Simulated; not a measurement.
# Co3Se3, r2SCAN: a self-consistent calculation at fixed positions

Program: an electronic-structure code (development build), plane waves with its own PAW datasets. The cell is a known structure type with other elements put in, then strained and with its atoms displaced. It was generated, and needn't be a real material.

## Input

Lengths are in Å, energies in eV and positions fractional. Keys for the starting density, mixing and convergence are left out.

```yaml
crystal:
  lattice:
    - [-0.013208, -0.015253, 3.308264]
    - [-5.111589, 2.92119, 1.109466]
    - [0.00146, -5.847479, 1.129665]
  atoms:
    - { symbol: Co, position: [0.961892, 0.253767, 0.996622] }
    - { symbol: Co, position: [0.991254, 0.020082, 0.284748] }
    - { symbol: Co, position: [0.263598, 0.731211, 0.736574] }
    - { symbol: Se, position: [0.703897, 0.646075, 0.985035] }
    - { symbol: Se, position: [0.701102, 0.022825, 0.667237] }
    - { symbol: Se, position: [0.396745, 0.374387, 0.348349] }
kpoints:
  mp_grid: { grid: [6, 4, 4], shift: [0.0, 0.5, 0.5] }
magnetization:
  spin_polarized: false
scf:
  occupations: { method: gaussian, width: 0.0239 }
  lower_state_search: "off"
hamiltonian:
  pseudopotentials: { kind: paw }
  xc: r2scan
basis:
  ecutwfc: 500
```

## Result

- Free energy: -31829.1001 eV per cell, -5304.8500 eV per atom (its zero depends on the PAW datasets)
- Energy extrapolated to zero smearing: -31829.0995 eV per cell
- Valence electrons: 99
- k-points at the start of the run: 48
- Spin: not polarised

Electrons near each atom are the smooth valence density's integral over a sphere (radii in Å: Co 1.39, Se 1.40). The spheres may overlap, only waves up to 11 Å⁻¹ are summed, and the values aren't ionic charges.

| Atom | Electrons |
|---|---|
| Co 1 | 16.97 |
| Co 2 | 16.62 |
| Co 3 | 16.84 |
| Se 4 | 15.14 |
| Se 5 | 15.26 |
| Se 6 | 15.30 |

Long-wave Fourier components of the smooth valence density, as the integral over the cell of the density times exp(-iG·r), in electrons:

| h k l | d, Å | Re | Im |
|---|---|---|---|
| 0 1 0 | 5.104 | 8.45 | -2.82 |
| 0 1 -1 | 5.075 | 10.9 | -0.94 |
| 0 0 1 | 5.066 | 9.46 | 2.65 |
| 1 0 1 | 3.104 | 11.2 | 3.91 |
| 1 1 0 | 3.100 | 21.6 | 0.00 |
| 1 0 0 | 3.085 | 8.80 | 5.53 |
| 0 2 -1 | 2.943 | -34.1 | 1.91 |
| 0 1 1 | 2.938 | -29.4 | 1.62 |
| 0 1 -2 | 2.921 | -26.7 | 0.36 |
| 1 1 1 | 2.660 | -7.46 | -32.8 |
| 1 -1 1 | 2.644 | -8.04 | -30.2 |
| 1 1 -1 | 2.628 | -6.03 | -27.1 |
| 0 2 0 | 2.552 | -4.82 | -7.48 |
| 0 2 -2 | 2.538 | -8.59 | -2.67 |

This state isn't known to be the ground state. Spin polarisation was switched off, and a magnetic state may lie much lower.
